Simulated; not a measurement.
# Sr2H2I2, PBE: a self-consistent calculation at fixed positions

Program: an electronic-structure code (development build), plane waves with its own PAW datasets. The cell is a known structure type with other elements put in, at an estimated volume. It was generated, and needn't be a real material.

## Input

Lengths are in Å, energies in eV and positions fractional. Keys for the starting density, mixing and convergence are left out.

```yaml
crystal:
  lattice:
    - [4.758659, 0.0, 0.0]
    - [0.0, 4.758659, 0.0]
    - [0.0, 0.0, 7.754013]
  atoms:
    - { symbol: Sr, position: [0.0, 0.5, 0.19] }
    - { symbol: Sr, position: [0.5, 0.0, 0.81] }
    - { symbol: H, position: [0.0, 0.0, 0.0] }
    - { symbol: H, position: [0.5, 0.5, 0.0] }
    - { symbol: I, position: [0.0, 0.5, 0.68] }
    - { symbol: I, position: [0.5, 0.0, 0.32] }
kpoints:
  mp_grid: { grid: [4, 4, 3], shift: [0.0, 0.0, 0.0] }
magnetization:
  spin_polarized: false
scf:
  occupations: { method: fermi_dirac }
  lower_state_search: "off"
hamiltonian:
  pseudopotentials: { kind: paw }
  xc: pbe
basis:
  ecutwfc: 420
```

## Result

- Free energy: -22152.4026 eV per cell, -3692.0671 eV per atom (its zero depends on the PAW datasets)
- Energy extrapolated to zero smearing: -22152.4026 eV per cell
- Valence electrons: 56
- k-points at the start of the run: 12
- Spin: not polarised

Electrons near each atom are the smooth valence density's integral over a sphere (radii in Å: Sr 1.40, H 0.66, I 1.40). The spheres may overlap, only waves up to 11 Å⁻¹ are summed, and the values aren't ionic charges.

| Atom | Electrons |
|---|---|
| Sr 1 | 7.92 |
| Sr 2 | 7.92 |
| H 3 | 0.60 |
| H 4 | 0.60 |
| I 5 | 15.13 |
| I 6 | 15.13 |

Long-wave Fourier components of the smooth valence density, as its integral over the cell times exp(-iG·r), in electrons:

| h k l | d, Å | Re | Im |
|---|---|---|---|
| 0 0 1 | 7.754 | -4.91 | 0.00 |
| 0 1 1 | 4.056 | 0.00 | -11.4 |
| 0 1 -1 | 4.056 | 0.00 | 11.4 |
| 1 0 1 | 4.056 | 0.00 | 11.4 |
| 1 0 -1 | 4.056 | 0.00 | -11.4 |
| 0 0 2 | 3.877 | -22.2 | 0.00 |
| 1 1 0 | 3.365 | -30.8 | 0.00 |
| 1 -1 0 | 3.365 | -30.8 | 0.00 |
| 1 1 1 | 3.087 | 7.00 | 0.00 |
| 1 1 -1 | 3.087 | 7.00 | 0.00 |
| 1 -1 1 | 3.087 | 7.00 | 0.00 |
| 1 -1 -1 | 3.087 | 7.00 | 0.00 |
| 0 1 2 | 3.006 | 0.00 | 22.0 |
| 0 1 -2 | 3.006 | 0.00 | -22.0 |

This state isn't known to be the ground state.
